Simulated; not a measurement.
# Se4Ta2Pb2, r2SCAN: a self-consistent calculation at fixed positions

Program: an electronic-structure code (development build), plane waves with its own PAW datasets. The cell is a crystal's, with a point defect. It was generated, and needn't be a real material.

## Input

Lengths are in Å, energies in eV and positions fractional. Keys for the starting density, mixing and convergence are left out.

```yaml
crystal:
  lattice:
    - [5.204224, 3.004831, -0.00036]
    - [-1.734802, 3.004936, 0.000195]
    - [-0.000754, 0.000177, 9.428484]
  atoms:
    - { symbol: Se, position: [0.18039, 0.558279, 0.492877] }
    - { symbol: Ta, position: [0.672772, 0.999177, 0.498153] }
    - { symbol: Se, position: [0.000459, 0.006309, 0.325115] }
    - { symbol: Se, position: [0.499446, 0.482368, 0.310004] }
    - { symbol: Ta, position: [0.989938, 0.011665, 0.689362] }
    - { symbol: Se, position: [0.495109, 0.51798, 0.706545] }
    - { symbol: Pb, position: [0.987354, 0.993081, 0.999302] }
    - { symbol: Pb, position: [0.511868, 0.453603, 0.999742] }
kpoints:
  mp_grid: { grid: [3, 5, 2], shift: [0.5, 0.5, 0.5] }
magnetization:
  spin_polarized: false
scf:
  occupations: { method: fermi_dirac }
  lower_state_search: "off"
hamiltonian:
  pseudopotentials: { kind: paw }
  xc: r2scan
basis:
  ecutwfc: 500
```

## Result

- Free energy: -65640.4446 eV per cell, -8205.0556 eV per atom (its zero depends on the PAW datasets)
- Energy extrapolated to zero smearing: -65640.3695 eV per cell
- Valence electrons: 118
- k-points at the start of the run: 15
- Spin: not polarised

Electrons near each atom are the smooth valence density's integral over a sphere (radii in Å: Se 1.40, Ta 1.40, Pb 1.40). The spheres may overlap, only waves up to 11 Å⁻¹ are summed, and the values aren't ionic charges.

| Atom | Electrons |
|---|---|
| Se 1 | 15.12 |
| Ta 2 | 11.14 |
| Se 3 | 15.08 |
| Se 4 | 15.11 |
| Ta 5 | 11.01 |
| Se 6 | 15.02 |
| Pb 7 | 12.01 |
| Pb 8 | 11.95 |

Long-wave Fourier components of the smooth valence density, as the integral over the cell of the density times exp(-iG·r), in electrons:

| h k l | d, Å | Re | Im |
|---|---|---|---|
| 0 0 1 | 9.428 | -22.4 | -2.76 |
| 1 0 0 | 6.009 | -2.51 | -1.46 |
| 1 0 -1 | 5.068 | -1.59 | 8.77 |
| 1 0 1 | 5.067 | -3.06 | 1.51 |
| 0 0 2 | 4.714 | 7.76 | 8.03 |
| 1 0 -2 | 3.709 | 6.82 | -5.11 |
| 1 0 2 | 3.709 | 9.03 | 0.21 |
| 0 1 0 | 3.470 | -7.05 | 1.22 |
| 0 1 1 | 3.256 | 1.00 | -9.08 |
| 0 1 -1 | 3.256 | 5.36 | -1.99 |
| 0 0 3 | 3.143 | 33.5 | -5.31 |
| 1 1 0 | 3.005 | 49.9 | 19.0 |
| 1 -1 0 | 3.005 | 42.6 | 12.7 |
| 2 0 0 | 3.005 | 43.3 | -12.1 |

This state isn't known to be the ground state.
